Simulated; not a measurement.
# AlBeH3, r2SCAN: a self-consistent calculation at fixed positions

Program: an electronic-structure code (development build), plane waves with its own PAW datasets. The cell is a known structure type with other elements put in, then strained and with its atoms displaced. It was generated, and needn't be a real material.

## Input

Lengths are in Å, energies in eV and positions fractional. Keys for the starting density, mixing and convergence are left out.

```yaml
crystal:
  lattice:
    - [3.071395, -0.088111, 0.017187]
    - [-0.088111, 3.126072, 0.01168]
    - [0.017187, 0.01168, 3.046163]
  atoms:
    - { symbol: Al, position: [0.515472, 0.505392, 0.472334] }
    - { symbol: Be, position: [0.99803, 0.972829, 0.005744] }
    - { symbol: H, position: [0.992008, 0.020157, 0.509691] }
    - { symbol: H, position: [0.479034, 0.014301, 0.993487] }
    - { symbol: H, position: [0.991379, 0.514825, 0.005948] }
kpoints:
  mp_grid: { grid: [6, 6, 6], shift: [0.0, 0.0, 0.0] }
magnetization:
  spin_polarized: false
scf:
  occupations: { method: tetrahedron }
  lower_state_search: "off"
hamiltonian:
  pseudopotentials: { kind: paw }
  xc: r2scan
basis:
  ecutwfc: 500
```

## Result

- Free energy: -678.5115 eV per cell, -135.7023 eV per atom (its zero depends on the PAW datasets)
- Valence electrons: 8
- k-points at the start of the run: 112
- Spin: not polarised

Electrons near each atom are the smooth valence density's integral over a sphere (radii in Å: Al 1.40, Be 1.31, H 0.66). The spheres may overlap, only waves up to 11 Å⁻¹ are summed, and the values aren't ionic charges.

| Atom | Electrons |
|---|---|
| Al 1 | 2.28 |
| Be 2 | 2.85 |
| H 3 | 0.75 |
| H 4 | 0.74 |
| H 5 | 0.75 |

Long-wave Fourier components of the smooth valence density, as its integral over the cell times exp(-iG·r), in electrons:

| h k l | d, Å | Re | Im |
|---|---|---|---|
| 0 1 0 | 3.122 | 0.72 | 0.09 |
| 1 0 0 | 3.067 | 0.75 | 0.02 |
| 0 0 1 | 3.046 | 0.76 | -0.06 |
| 1 -1 0 | 2.253 | -0.36 | -0.16 |
| 0 1 1 | 2.189 | -0.44 | 0.17 |
| 1 0 1 | 2.174 | -0.46 | -0.10 |
| 0 1 -1 | 2.171 | -0.48 | 0.07 |
| 1 0 -1 | 2.149 | -0.49 | -0.02 |
| 1 1 0 | 2.128 | -0.53 | 0.01 |
| 1 -1 1 | 1.814 | -1.03 | -0.22 |
| 1 -1 -1 | 1.809 | -1.02 | -0.35 |
| 1 1 1 | 1.756 | -1.01 | 0.07 |
| 1 1 -1 | 1.734 | -1.01 | -0.07 |
| 0 2 0 | 1.561 | 0.66 | -0.23 |

This state isn't known to be the ground state.
